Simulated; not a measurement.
# I6Cs2Te, PBE: a self-consistent calculation at fixed positions

Program: an electronic-structure code (development build), plane waves with its own PAW datasets. The cell matches entry 1534979 of the Crystallography Open Database, at 1.023 times its volume per atom.

## Input

Lengths are in Å, energies in eV and positions fractional. Keys for the starting density, mixing and convergence are left out.

```yaml
crystal:
  lattice:
    - [0.0, 5.895307, 5.895307]
    - [5.895307, 0.0, 5.895307]
    - [5.895307, 5.895307, 0.0]
  atoms:
    - { symbol: I, position: [0.75, 0.25, 0.25] }
    - { symbol: I, position: [0.25, 0.75, 0.25] }
    - { symbol: I, position: [0.25, 0.75, 0.75] }
    - { symbol: I, position: [0.75, 0.25, 0.75] }
    - { symbol: I, position: [0.25, 0.25, 0.75] }
    - { symbol: I, position: [0.75, 0.75, 0.25] }
    - { symbol: Cs, position: [0.25, 0.25, 0.25] }
    - { symbol: Cs, position: [0.75, 0.75, 0.75] }
    - { symbol: Te, position: [0.0, 0.0, 0.0] }
kpoints:
  mp_grid: { grid: [3, 3, 3], shift: [0.0, 0.0, 0.0] }
magnetization:
  spin_polarized: false
scf:
  occupations: { method: fermi_dirac }
  lower_state_search: "off"
hamiltonian:
  pseudopotentials: { kind: paw }
  xc: pbe
basis:
  ecutwfc: 420
```

## Result

- Free energy: -63406.3650 eV per cell, -7045.1517 eV per atom (its zero depends on the PAW datasets)
- Energy extrapolated to zero smearing: -63406.3646 eV per cell
- Valence electrons: 136
- k-points at the start of the run: 4
- Spin: not polarised

Electrons near each atom are the smooth valence density's integral over a sphere (radii in Å: I 1.40, Cs 1.40, Te 1.40). The spheres may overlap, only waves up to 11 Å⁻¹ are summed, and the values aren't ionic charges.

| Atom | Electrons |
|---|---|
| I 1 | 15.07 |
| I 2 | 15.07 |
| I 3 | 15.07 |
| I 4 | 15.07 |
| I 5 | 15.07 |
| I 6 | 15.07 |
| Cs 7 | 6.68 |
| Cs 8 | 6.68 |
| Te 9 | 13.82 |

Long-wave Fourier components of the smooth valence density, as its integral over the cell times exp(-iG·r), in electrons:

| h k l | d, Å | Re | Im |
|---|---|---|---|
| 0 0 1 | 6.807 | 14.0 | 0.00 |
| 0 1 0 | 6.807 | 14.0 | 0.00 |
| 1 0 0 | 6.807 | 14.0 | 0.00 |
| 1 1 1 | 6.807 | 14.0 | 0.00 |
| 0 1 1 | 5.895 | 29.7 | 0.00 |
| 1 0 1 | 5.895 | 29.7 | 0.00 |
| 1 1 0 | 5.895 | 29.7 | 0.00 |
| 1 2 1 | 4.169 | -4.30 | 0.00 |
| 2 1 1 | 4.169 | -4.30 | 0.00 |
| 0 1 -1 | 4.169 | -4.30 | 0.00 |
| 1 0 -1 | 4.169 | -4.30 | 0.00 |
| 1 1 2 | 4.169 | -4.30 | 0.00 |
| 1 -1 0 | 4.169 | -4.30 | 0.00 |
| 1 1 -1 | 3.555 | 10.5 | 0.00 |

This state isn't known to be the ground state.
